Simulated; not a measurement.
# Eu2In4As4, r2SCAN: a self-consistent calculation at fixed positions

Program: an electronic-structure code (development build), plane waves with its own PAW datasets. The cell is strained, with displaced atoms. It was generated, and needn't be a real material.

## Input

Lengths are in Å, energies in eV and positions fractional. Keys for the starting density, mixing and convergence are left out.

```yaml
crystal:
  lattice:
    - [4.260242, 0.000687, -0.008575]
    - [-2.129526, 3.696954, 0.011718]
    - [-0.036464, 0.036486, 18.101694]
  atoms:
    - { symbol: Eu, position: [0.019056, 0.991303, 0.493325] }
    - { symbol: Eu, position: [0.995144, 0.986217, 0.99789] }
    - { symbol: In, position: [0.670368, 0.339795, 0.33373] }
    - { symbol: In, position: [0.41126, 0.697802, 0.836721] }
    - { symbol: In, position: [0.656575, 0.355896, 0.182938] }
    - { symbol: In, position: [0.335876, 0.671499, 0.669088] }
    - { symbol: As, position: [0.345277, 0.718844, 0.401982] }
    - { symbol: As, position: [0.681387, 0.353329, 0.886431] }
    - { symbol: As, position: [0.313574, 0.612432, 0.106934] }
    - { symbol: As, position: [0.722858, 0.365389, 0.611686] }
kpoints:
  mp_grid: { grid: [5, 5, 1], shift: [0.5, 0.0, 0.5] }
magnetization:
  spin_polarized: false
scf:
  occupations: { method: methfessel_paxton, width: 0.2368 }
hamiltonian:
  pseudopotentials: { kind: paw }
  xc: r2scan
basis:
  ecutwfc: 500
```

## Result

- Free energy: -59457.4062 eV per cell, -5945.7406 eV per atom (its zero depends on the PAW datasets)
- Energy extrapolated to zero smearing: -59457.3844 eV per cell
- Valence electrons: 146
- k-points at the start of the run: 13
- Spin: not polarised

Electrons near each atom are the smooth valence density's integral over a sphere (radii in Å: Eu 1.40, In 1.40, As 1.40). The spheres may overlap, only waves up to 11 Å⁻¹ are summed, and the values aren't ionic charges.

| Atom | Electrons |
|---|---|
| Eu 1 | 14.76 |
| Eu 2 | 14.71 |
| In 3 | 11.46 |
| In 4 | 11.52 |
| In 5 | 11.41 |
| In 6 | 11.45 |
| As 7 | 14.24 |
| As 8 | 14.26 |
| As 9 | 14.12 |
| As 10 | 14.19 |

Long-wave Fourier components of the smooth valence density, as the integral over the cell of the density times exp(-iG·r), in electrons:

| h k l | d, Å | Re | Im |
|---|---|---|---|
| 0 0 1 | 18.102 | -1.38 | 0.40 |
| 0 0 2 | 9.051 | 17.7 | 3.22 |
| 0 0 3 | 6.034 | -1.92 | -0.04 |
| 0 0 4 | 4.525 | -35.3 | 6.64 |
| 0 1 0 | 3.697 | -20.2 | 4.32 |
| 1 0 0 | 3.692 | -16.3 | 3.55 |
| 1 -1 0 | 3.691 | -15.3 | -2.48 |
| 0 1 1 | 3.625 | -7.81 | -2.03 |
| 1 -1 -1 | 3.620 | 11.9 | 4.71 |
| 0 0 5 | 3.620 | 2.50 | -11.6 |
| 0 1 -1 | 3.620 | 0.35 | -1.83 |
| 1 0 -1 | 3.619 | 0.37 | 1.22 |
| 1 0 1 | 3.616 | -3.98 | 0.28 |
| 1 -1 1 | 3.613 | 3.08 | 2.47 |

This state isn't known to be the ground state. Spin polarisation was switched off, and a magnetic state may lie much lower.
